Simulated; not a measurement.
# Ca4Sb2, r2SCAN: a self-consistent calculation at fixed positions

Program: an electronic-structure code (development build), plane waves with its own PAW datasets. The cell is a known structure type with other elements put in, then strained and with its atoms displaced. It was generated, and needn't be a real material.

## Input

Lengths are in Å, energies in eV and positions fractional. Keys for the starting density, mixing and convergence are left out.

```yaml
crystal:
  lattice:
    - [-0.034982, 4.369117, -0.052955]
    - [4.319787, -0.034982, 0.072711]
    - [1.999312, 2.271279, -8.490172]
  atoms:
    - { symbol: Ca, position: [0.459928, 0.012994, 0.013557] }
    - { symbol: Ca, position: [0.996717, 0.50591, 0.000856] }
    - { symbol: Ca, position: [0.152647, 0.208849, 0.644119] }
    - { symbol: Ca, position: [0.866146, 0.843591, 0.337574] }
    - { symbol: Sb, position: [0.40127, 0.411377, 0.248209] }
    - { symbol: Sb, position: [0.606145, 0.659989, 0.707256] }
kpoints:
  mp_grid: { grid: [4, 4, 2], shift: [0.5, 0.5, 0.0] }
magnetization:
  spin_polarized: false
scf:
  occupations: { method: fermi_dirac }
  lower_state_search: "off"
hamiltonian:
  pseudopotentials: { kind: paw }
  xc: r2scan
basis:
  ecutwfc: 500
```

## Result

- Free energy: -20289.8629 eV per cell, -3381.6438 eV per atom (its zero depends on the PAW datasets)
- Energy extrapolated to zero smearing: -20289.8294 eV per cell
- Valence electrons: 70
- k-points at the start of the run: 16
- Spin: not polarised

Electrons near each atom are the smooth valence density's integral over a sphere (radii in Å: Ca 1.40, Sb 1.40). The spheres may overlap, only waves up to 11 Å⁻¹ are summed, and the values aren't ionic charges.

| Atom | Electrons |
|---|---|
| Ca 1 | 8.63 |
| Ca 2 | 8.62 |
| Ca 3 | 8.45 |
| Ca 4 | 8.47 |
| Sb 5 | 13.43 |
| Sb 6 | 13.32 |

Long-wave Fourier components of the smooth valence density, as its integral over the cell times exp(-iG·r), in electrons:

| h k l | d, Å | Re | Im |
|---|---|---|---|
| 0 0 1 | 8.495 | 4.31 | -1.90 |
| 1 0 1 | 4.255 | -6.79 | -2.38 |
| 0 0 2 | 4.247 | -12.0 | -8.05 |
| 0 1 0 | 4.218 | -9.84 | 2.34 |
| 1 0 0 | 4.206 | -8.98 | -1.68 |
| 0 1 1 | 4.152 | -6.35 | -0.52 |
| 1 0 2 | 3.499 | 6.35 | 3.67 |
| 0 1 -1 | 3.490 | 3.00 | -2.74 |
| 1 0 -1 | 3.419 | 1.89 | -2.67 |
| 0 1 2 | 3.380 | 4.74 | 0.32 |
| 1 -1 0 | 3.095 | 17.8 | 2.61 |
| 1 1 1 | 3.047 | 17.2 | -4.06 |
| 1 -1 1 | 2.947 | -23.3 | -4.56 |
| 1 1 0 | 2.874 | -13.0 | -0.26 |

This state isn't known to be the ground state.
